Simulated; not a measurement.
# CaZn2As2, PBE: a self-consistent calculation at fixed positions

Program: an electronic-structure code (development build), plane waves with its own PAW datasets. The cell is a known structure type with other elements put in, at an estimated volume. It was generated, and needn't be a real material.

## Input

Lengths are in Å, energies in eV and positions fractional. Keys for the starting density, mixing and convergence are left out.

```yaml
crystal:
  lattice:
    - [2.134644, 3.697311, 0.0]
    - [-2.134644, 3.697311, 0.0]
    - [0.0, 0.0, 7.013829]
  atoms:
    - { symbol: Ca, position: [0.0, 0.0, 0.0] }
    - { symbol: Zn, position: [0.3333, 0.3334, 0.6342] }
    - { symbol: Zn, position: [0.6667, 0.6666, 0.3658] }
    - { symbol: As, position: [0.3333, 0.3334, 0.2507] }
    - { symbol: As, position: [0.6667, 0.6666, 0.7493] }
kpoints:
  mp_grid: { grid: [5, 5, 3], shift: [0.0, 0.0, 0.5] }
magnetization:
  spin_polarized: false
scf:
  occupations: { method: methfessel_paxton, width: 0.112 }
  lower_state_search: "off"
hamiltonian:
  pseudopotentials: { kind: paw }
  xc: pbe
basis:
  ecutwfc: 420
```

## Result

- Free energy: -18170.4002 eV per cell, -3634.0800 eV per atom (its zero depends on the PAW datasets)
- Energy extrapolated to zero smearing: -18170.4003 eV per cell
- Valence electrons: 64
- k-points at the start of the run: 24
- Spin: not polarised

Electrons near each atom are the smooth valence density's integral over a sphere (radii in Å: Ca 1.40, Zn 1.40, As 1.40). The spheres may overlap, only waves up to 11 Å⁻¹ are summed, and the values aren't ionic charges.

| Atom | Electrons |
|---|---|
| Ca 1 | 8.44 |
| Zn 2 | 11.20 |
| Zn 3 | 11.20 |
| As 4 | 14.18 |
| As 5 | 14.18 |

Long-wave Fourier components of the smooth valence density, as its integral over the cell times exp(-iG·r), in electrons:

| h k l | d, Å | Re | Im |
|---|---|---|---|
| 0 0 1 | 7.014 | -6.18 | 0.00 |
| 0 1 0 | 3.697 | -14.2 | 0.00 |
| 1 0 0 | 3.697 | -14.2 | 0.00 |
| 1 1 0 | 3.697 | -14.2 | 0.00 |
| 0 0 2 | 3.507 | -18.0 | 0.00 |
| 0 1 1 | 3.271 | 4.75 | 0.00 |
| 0 1 -1 | 3.271 | 18.9 | 0.00 |
| 1 0 1 | 3.271 | 4.74 | 0.00 |
| 1 0 -1 | 3.271 | 18.9 | 0.00 |
| 1 1 1 | 3.271 | 18.9 | 0.00 |
| 1 1 -1 | 3.271 | 4.74 | 0.00 |
| 0 1 2 | 2.544 | 1.65 | 0.00 |
| 0 1 -2 | 2.544 | 27.6 | 0.00 |
| 1 0 2 | 2.544 | 1.63 | 0.00 |

This state isn't known to be the ground state.
